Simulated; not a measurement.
# PtCs2Cl6, BLYP: a self-consistent calculation at fixed positions

Program: an electronic-structure code (development build), plane waves with its own PAW datasets. The cell is strained, with displaced atoms. It was generated, and needn't be a real material.

## Input

Lengths are in Å, energies in eV and positions fractional. Keys for the starting density, mixing and convergence are left out.

```yaml
crystal:
  lattice:
    - [-0.144819, 5.197565, 5.282628]
    - [4.987423, -0.041541, 5.17935]
    - [5.009781, 5.116645, -0.063899]
  atoms:
    - { symbol: Pt, position: [0.004273, 0.032377, 0.003597] }
    - { symbol: Cs, position: [0.266298, 0.229697, 0.271042] }
    - { symbol: Cs, position: [0.741808, 0.76423, 0.753749] }
    - { symbol: Cl, position: [0.810922, 0.212572, 0.226598] }
    - { symbol: Cl, position: [0.222611, 0.742359, 0.233777] }
    - { symbol: Cl, position: [0.210799, 0.748884, 0.783608] }
    - { symbol: Cl, position: [0.753851, 0.253667, 0.760203] }
    - { symbol: Cl, position: [0.261499, 0.207291, 0.772409] }
    - { symbol: Cl, position: [0.772554, 0.759083, 0.240872] }
kpoints:
  mp_grid: { grid: [3, 3, 3], shift: [0.5, 0.5, 0.0] }
magnetization:
  spin_polarized: false
scf:
  occupations: { method: fermi_dirac }
  lower_state_search: "off"
hamiltonian:
  pseudopotentials: { kind: paw }
  xc: blyp
basis:
  ecutwfc: 420
```

## Result

- Free energy: -30445.1751 eV per cell, -3382.7972 eV per atom (its zero depends on the PAW datasets)
- Energy extrapolated to zero smearing: -30445.1717 eV per cell
- Valence electrons: 78
- k-points at the start of the run: 14
- Spin: not polarised

Electrons near each atom are the smooth valence density's integral over a sphere (radii in Å: Pt 1.40, Cs 1.40, Cl 1.28). The spheres may overlap, only waves up to 11 Å⁻¹ are summed, and the values aren't ionic charges.

| Atom | Electrons |
|---|---|
| Pt 1 | 17.10 |
| Cs 2 | 6.68 |
| Cs 3 | 6.68 |
| Cl 4 | 6.52 |
| Cl 5 | 6.19 |
| Cl 6 | 6.16 |
| Cl 7 | 6.13 |
| Cl 8 | 6.23 |
| Cl 9 | 6.12 |

Long-wave Fourier components of the smooth valence density, as the integral over the cell of the density times exp(-iG·r), in electrons:

| h k l | d, Å | Re | Im |
|---|---|---|---|
| 1 0 0 | 6.096 | 19.8 | -0.59 |
| 0 0 1 | 5.968 | 19.0 | -0.33 |
| 0 1 0 | 5.936 | 19.3 | -2.57 |
| 1 1 1 | 5.870 | 18.6 | -3.45 |
| 1 1 0 | 5.261 | 13.5 | -1.78 |
| 1 0 1 | 5.177 | 14.1 | -3.28 |
| 0 1 1 | 5.068 | 13.9 | -2.53 |
| 1 0 -1 | 3.710 | 13.1 | 1.75 |
| 2 1 1 | 3.703 | 11.7 | -4.97 |
| 0 1 -1 | 3.677 | 11.8 | -1.34 |
| 1 -1 0 | 3.665 | 12.2 | 0.99 |
| 1 2 1 | 3.592 | 10.4 | -6.78 |
| 1 1 2 | 3.579 | 11.5 | -6.31 |
| 2 1 0 | 3.199 | 14.9 | -2.44 |

This state isn't known to be the ground state.
